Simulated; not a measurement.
# ThCl6Cs2, r2SCAN: a self-consistent calculation at fixed positions

Program: an electronic-structure code (development build), plane waves with its own PAW datasets. The cell is disordered. It was generated, and needn't be a real material.

## Input

Lengths are in Å, energies in eV and positions fractional. Keys for the starting density, mixing and convergence are left out.

```yaml
crystal:
  lattice:
    - [5.23565, 1.178401, 0.786903]
    - [-0.272295, 8.196115, 0.456541]
    - [-0.81615, -0.122869, 6.979743]
  atoms:
    - { symbol: Th, position: [0.329603, 0.138544, 0.760709] }
    - { symbol: Cl, position: [0.149198, 0.961142, 0.402501] }
    - { symbol: Cl, position: [0.891784, 0.898222, 0.756546] }
    - { symbol: Cl, position: [0.509001, 0.777428, 0.56918] }
    - { symbol: Cl, position: [0.728206, 0.336626, 0.888733] }
    - { symbol: Cl, position: [0.420726, 0.486126, 0.573552] }
    - { symbol: Cl, position: [0.911338, 0.047647, 0.059332] }
    - { symbol: Cs, position: [0.379119, 0.704463, 0.039497] }
    - { symbol: Cs, position: [0.961958, 0.37592, 0.320947] }
kpoints:
  mp_grid: { grid: [4, 3, 3], shift: [0.5, 0.0, 0.5] }
magnetization:
  spin_polarized: false
scf:
  occupations: { method: gaussian, width: 0.0737 }
  lower_state_search: "off"
hamiltonian:
  pseudopotentials: { kind: paw }
  xc: r2scan
basis:
  ecutwfc: 500
```

## Result

- Free energy: -31126.8991 eV per cell, -3458.5443 eV per atom (its zero depends on the PAW datasets)
- Energy extrapolated to zero smearing: -31126.8919 eV per cell
- Valence electrons: 72
- k-points at the start of the run: 18
- Spin: not polarised

Electrons near each atom are the smooth valence density's integral over a sphere (radii in Å: Th 1.40, Cl 1.28, Cs 1.40). The spheres may overlap, only waves up to 11 Å⁻¹ are summed, and the values aren't ionic charges.

| Atom | Electrons |
|---|---|
| Th 1 | 8.27 |
| Cl 2 | 6.20 |
| Cl 3 | 6.21 |
| Cl 4 | 6.23 |
| Cl 5 | 6.25 |
| Cl 6 | 6.20 |
| Cl 7 | 6.26 |
| Cs 8 | 6.68 |
| Cs 9 | 6.69 |

Long-wave Fourier components of the smooth valence density, as its integral over the cell times exp(-iG·r), in electrons:

| h k l | d, Å | Re | Im |
|---|---|---|---|
| 0 1 0 | 8.054 | 7.91 | -1.58 |
| 0 0 1 | 7.021 | -1.34 | 10.9 |
| 0 1 1 | 5.392 | 4.38 | 0.53 |
| 1 0 0 | 5.321 | -0.93 | -4.05 |
| 0 1 -1 | 5.198 | 2.15 | -8.30 |
| 1 1 0 | 4.892 | 14.4 | -10.4 |
| 1 0 1 | 4.283 | 2.83 | -2.84 |
| 1 0 -1 | 4.199 | 5.13 | 17.9 |
| 1 1 1 | 4.094 | -0.04 | 0.49 |
| 1 -1 0 | 4.093 | 6.17 | 4.20 |
| 0 2 0 | 4.027 | 2.88 | 7.41 |
| 1 1 -1 | 3.938 | 13.8 | 6.37 |
| 1 2 0 | 3.556 | -0.30 | 5.63 |
| 0 2 1 | 3.550 | -4.14 | -10.5 |

This state isn't known to be the ground state.
